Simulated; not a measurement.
# Li2F2, PBE: a self-consistent calculation at fixed positions

Program: an electronic-structure code (development build), plane waves with its own PAW datasets. The cell is a crystal's, with a point defect. It was generated, and needn't be a real material.

## Input

Lengths are in Å, energies in eV and positions fractional. Keys for the starting density, mixing and convergence are left out.

```yaml
crystal:
  lattice:
    - [-1.998484, 0.006565, 1.985162]
    - [2.008427, -0.020832, 1.995105]
    - [-0.027398, 4.095635, -0.014267]
  atoms:
    - { symbol: Li, position: [0.996553, 0.984261, 0.979196] }
    - { symbol: F, position: [0.501412, 0.495612, 0.487772] }
    - { symbol: Li, position: [0.960377, 0.00817, 0.493082] }
    - { symbol: F, position: [0.453304, 0.497304, 0.984249] }
kpoints:
  mp_grid: { grid: [6, 6, 5], shift: [0.5, 0.0, 0.0] }
magnetization:
  spin_polarized: false
scf:
  occupations: { method: fermi_dirac, width: 0.0133 }
  lower_state_search: "off"
hamiltonian:
  pseudopotentials: { kind: paw }
  xc: pbe
basis:
  ecutwfc: 420
```

## Result

- Free energy: -2028.6485 eV per cell, -507.1621 eV per atom (its zero depends on the PAW datasets)
- Energy extrapolated to zero smearing: -2028.6485 eV per cell
- Valence electrons: 20
- k-points at the start of the run: 90
- Spin: not polarised

Electrons near each atom are the smooth valence density's integral over a sphere (radii in Å: Li 1.40, F 0.96). The spheres may overlap, only waves up to 11 Å⁻¹ are summed, and the values aren't ionic charges.

| Atom | Electrons |
|---|---|
| Li 1 | 3.41 |
| F 2 | 6.77 |
| Li 3 | 3.40 |
| F 4 | 6.77 |

Long-wave Fourier components of the smooth valence density, as its integral over the cell times exp(-iG·r), in electrons:

| h k l | d, Å | Re | Im |
|---|---|---|---|
| 0 0 1 | 4.095 | -0.03 | 0.32 |
| 0 1 0 | 2.831 | -7.25 | -0.16 |
| 1 0 0 | 2.817 | -7.04 | -1.03 |
| 0 1 -1 | 2.345 | 0.02 | 0.26 |
| 1 0 1 | 2.326 | 0.40 | -1.72 |
| 1 0 -1 | 2.316 | 0.10 | -1.84 |
| 0 1 1 | 2.313 | -0.04 | 0.34 |
| 0 0 2 | 2.048 | 11.3 | 2.00 |
| 1 -1 0 | 2.003 | 10.7 | 1.27 |
| 1 1 0 | 1.990 | 10.6 | 1.75 |
| 1 -1 1 | 1.809 | -0.17 | 0.77 |
| 1 1 -1 | 1.795 | -0.06 | 0.71 |
| 1 -1 -1 | 1.790 | -0.02 | 0.37 |
| 1 1 1 | 1.785 | -0.28 | 1.07 |

This state isn't known to be the ground state.
